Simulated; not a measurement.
# Zr2Se2Ge2, a composed functional: a self-consistent calculation at fixed positions

Program: an electronic-structure code (development build), plane waves with its own PAW datasets. The cell is a known structure type with other elements put in, at an estimated volume. It was generated, and needn't be a real material.

## Input

Lengths are in Å, energies in eV and positions fractional. Keys for the starting density, mixing and convergence are left out.

```yaml
crystal:
  lattice:
    - [3.686247, 0.0, 0.0]
    - [0.0, 3.686247, 0.0]
    - [0.0, 0.0, 8.152238]
  atoms:
    - { symbol: Zr, position: [0.0, 0.5, 0.276] }
    - { symbol: Zr, position: [0.5, 0.0, 0.724] }
    - { symbol: Se, position: [0.0, 0.5, 0.622] }
    - { symbol: Se, position: [0.5, 0.0, 0.378] }
    - { symbol: Ge, position: [0.0, 0.0, 0.0] }
    - { symbol: Ge, position: [0.5, 0.5, 0.0] }
kpoints:
  mp_grid: { grid: [3, 3, 2], shift: [0, 0, 0] }
magnetization:
  spin_polarized: false
scf:
  occupations: { method: fermi_dirac }
hamiltonian:
  pseudopotentials: { kind: paw }
  xc:
    exchange: hjs_pbesol
    correlation: pbesol
    exx: { coeff: 0.244, omega: 0.197 }
basis:
  ecutwfc: 420
```

## Result

The hybrid ran on the mesh above. Its free energy and density were then corrected to a 5×5×3 mesh, by adding the change that a PBEsol run showed between the two meshes.

- Free energy: -27706.4096 eV per cell, -4617.7349 eV per atom (its zero depends on the PAW datasets)
- Valence electrons: 84
- k-points at the start of the run: 6
- Spin: not polarised

Electrons near each atom are the smooth valence density's integral over a sphere (radii in Å: Zr 1.40, Se 1.40, Ge 1.40). The spheres may overlap, only waves up to 11 Å⁻¹ are summed, and the values aren't ionic charges.

| Atom | Electrons |
|---|---|
| Zr 1 | 9.99 |
| Zr 2 | 9.99 |
| Se 3 | 15.28 |
| Se 4 | 15.28 |
| Ge 5 | 13.20 |
| Ge 6 | 13.20 |

Long-wave Fourier components of the smooth valence density, as its integral over the cell times exp(-iG·r), in electrons:

| h k l | d, Å | Re | Im |
|---|---|---|---|
| 0 0 1 | 8.152 | 1.20 | 0.00 |
| 0 0 2 | 4.076 | 8.50 | 0.00 |
| 0 1 1 | 3.359 | 0.00 | -3.11 |
| 0 1 -1 | 3.359 | 0.00 | 3.11 |
| 1 0 1 | 3.359 | 0.00 | 3.11 |
| 1 0 -1 | 3.359 | 0.00 | -3.11 |
| 0 1 2 | 2.734 | 0.00 | 17.2 |
| 0 1 -2 | 2.734 | 0.00 | -17.2 |
| 1 0 2 | 2.734 | 0.00 | -17.2 |
| 1 0 -2 | 2.734 | 0.00 | 17.2 |
| 0 0 3 | 2.717 | 36.4 | 0.00 |
| 1 1 0 | 2.607 | -11.7 | 0.00 |
| 1 -1 0 | 2.607 | -11.7 | 0.00 |
| 1 1 1 | 2.483 | 32.4 | 0.00 |

This state isn't known to be the ground state.
